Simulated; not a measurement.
# K2OsO2Cl4, PBEsol with spin-orbit coupling: a self-consistent calculation at fixed positions

Program: an electronic-structure code (development build), plane waves with its own PAW datasets. The cell is strained, with displaced atoms. It was generated, and needn't be a real material.

## Input

Lengths are in Å, energies in eV and positions fractional. Keys for the starting density, mixing and convergence are left out.

```yaml
crystal:
  lattice:
    - [-3.603519, 3.629317, 4.513949]
    - [3.633008, -3.607387, 4.519987]
    - [3.599493, 3.603361, -4.496432]
  atoms:
    - { symbol: K, position: [0.750156, 0.244398, 0.506448] }
    - { symbol: K, position: [0.254162, 0.754791, 0.513683] }
    - { symbol: Os, position: [0.000258, 0.990721, 0.996173] }
    - { symbol: O, position: [0.204277, 0.205054, 0.004176] }
    - { symbol: O, position: [0.798276, 0.792193, 0.995806] }
    - { symbol: Cl, position: [0.245525, 0.249869, 0.485819] }
    - { symbol: Cl, position: [0.241544, 0.755906, 0.000354] }
    - { symbol: Cl, position: [0.752611, 0.760014, 0.509356] }
    - { symbol: Cl, position: [0.765778, 0.242451, 0.998976] }
kpoints:
  mp_grid: { grid: [3, 3, 4], shift: [0.5, 0.5, 0.0] }
magnetization:
  noncollinear: true
  spin_orbit: true
scf:
  occupations: { method: fermi_dirac, width: 0.0109 }
hamiltonian:
  pseudopotentials: { kind: paw_fr }
  xc: pbesol
basis:
  ecutwfc: 420
```

## Result

- Free energy: -19682.6842 eV per cell, -2186.9649 eV per atom (its zero depends on the PAW datasets)
- Energy extrapolated to zero smearing: -19682.6842 eV per cell
- Valence electrons: 74
- k-points at the start of the run: 19
- Spin: spinor wavefunctions, with every site's spin moment under 0.01 μB

Electrons near each atom are the smooth valence density's integral over a sphere (radii in Å: K 1.40, Os 1.40, O 0.95, Cl 1.28). The spheres may overlap, only waves up to 11 Å⁻¹ are summed, and the values aren't ionic charges.

| Atom | Electrons |
|---|---|
| K 1 | 7.78 |
| K 2 | 7.78 |
| Os 3 | 15.19 |
| O 4 | 5.51 |
| O 5 | 5.55 |
| Cl 6 | 6.16 |
| Cl 7 | 6.19 |
| Cl 8 | 6.16 |
| Cl 9 | 6.17 |

Long-wave Fourier components of the smooth valence density, as its integral over the cell times exp(-iG·r), in electrons:

| h k l | d, Å | Re | Im |
|---|---|---|---|
| 0 1 0 | 5.664 | 17.5 | 0.74 |
| 1 0 0 | 5.659 | 17.3 | -0.07 |
| 0 1 -1 | 5.633 | 17.2 | 0.41 |
| 1 0 -1 | 5.628 | 18.0 | -0.40 |
| 1 -1 0 | 5.117 | 9.60 | 0.01 |
| 0 0 1 | 5.111 | 9.60 | 1.05 |
| 1 1 -1 | 4.517 | 10.8 | -0.94 |
| 1 -1 1 | 3.616 | 14.3 | -1.70 |
| 1 -1 -1 | 3.616 | 14.3 | -0.41 |
| 1 1 0 | 3.398 | 13.0 | 0.51 |
| 0 2 -1 | 3.388 | 12.9 | 0.86 |
| 2 0 -1 | 3.384 | 13.3 | 0.61 |
| 1 1 -2 | 3.371 | 13.1 | 1.62 |
| 0 1 1 | 3.052 | 10.1 | 0.82 |

This state isn't known to be the ground state.
